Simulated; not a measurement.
# Zn4P3, PBE: a self-consistent calculation at fixed positions

Program: an electronic-structure code (development build), plane waves with its own PAW datasets. The cell is a crystal's, with a point defect. It was generated, and needn't be a real material.

## Input

Lengths are in Å, energies in eV and positions fractional. Keys for the starting density, mixing and convergence are left out.

```yaml
crystal:
  lattice:
    - [3.896345, 0.10526, 0.039574]
    - [0.10526, 4.14509, -0.135609]
    - [0.098163, -0.336376, 10.711548]
  atoms:
    - { symbol: Zn, position: [0.950703, 0.476865, 0.161085] }
    - { symbol: Zn, position: [0.449268, 0.977488, 0.147511] }
    - { symbol: Zn, position: [0.003509, 0.520501, 0.859726] }
    - { symbol: Zn, position: [0.541479, 0.97135, 0.837015] }
    - { symbol: P, position: [0.518102, 0.48187, 0.290313] }
    - { symbol: P, position: [0.459924, 0.481419, 0.729658] }
    - { symbol: P, position: [0.030004, 0.946473, 0.990915] }
kpoints:
  mp_grid: { grid: [5, 4, 2], shift: [0.5, 0.0, 0.5] }
magnetization:
  spin_polarized: false
scf:
  occupations: { method: fermi_dirac }
  lower_state_search: "off"
hamiltonian:
  pseudopotentials: { kind: paw }
  xc: pbe
total_charge: 1
basis:
  ecutwfc: 420
```

## Result

- Free energy: -15545.8159 eV per cell, -2220.8308 eV per atom (its zero depends on the PAW datasets)
- Energy extrapolated to zero smearing: -15545.7412 eV per cell
- Valence electrons: 62
- k-points at the start of the run: 20
- Spin: not polarised

Electrons near each atom are the smooth valence density's integral over a sphere (radii in Å: Zn 1.40, P 1.39). The spheres may overlap, only waves up to 11 Å⁻¹ are summed, and the values aren't ionic charges.

| Atom | Electrons |
|---|---|
| Zn 1 | 11.31 |
| Zn 2 | 11.18 |
| Zn 3 | 11.54 |
| Zn 4 | 11.34 |
| P 5 | 4.24 |
| P 6 | 4.35 |
| P 7 | 4.56 |

Long-wave Fourier components of the smooth valence density, as its integral over the cell times exp(-iG·r), in electrons:

| h k l | d, Å | Re | Im |
|---|---|---|---|
| 0 0 1 | 10.693 | 29.2 | 0.13 |
| 0 0 2 | 5.346 | -17.2 | 1.35 |
| 0 1 0 | 4.134 | -3.05 | 3.27 |
| 0 1 -1 | 3.943 | 5.61 | 1.54 |
| 1 0 0 | 3.892 | -2.25 | 1.27 |
| 0 1 1 | 3.775 | 0.32 | 3.89 |
| 1 0 1 | 3.683 | 3.02 | -0.42 |
| 1 0 -1 | 3.632 | 4.70 | 1.22 |
| 0 0 3 | 3.564 | -30.1 | 0.78 |
| 0 1 -2 | 3.378 | 7.76 | 2.18 |
| 1 0 2 | 3.180 | 4.20 | -0.18 |
| 0 1 2 | 3.172 | 2.12 | -1.25 |
| 1 0 -2 | 3.114 | 8.26 | -2.82 |
| 1 1 0 | 2.912 | -26.4 | -4.56 |

This state isn't known to be the ground state.
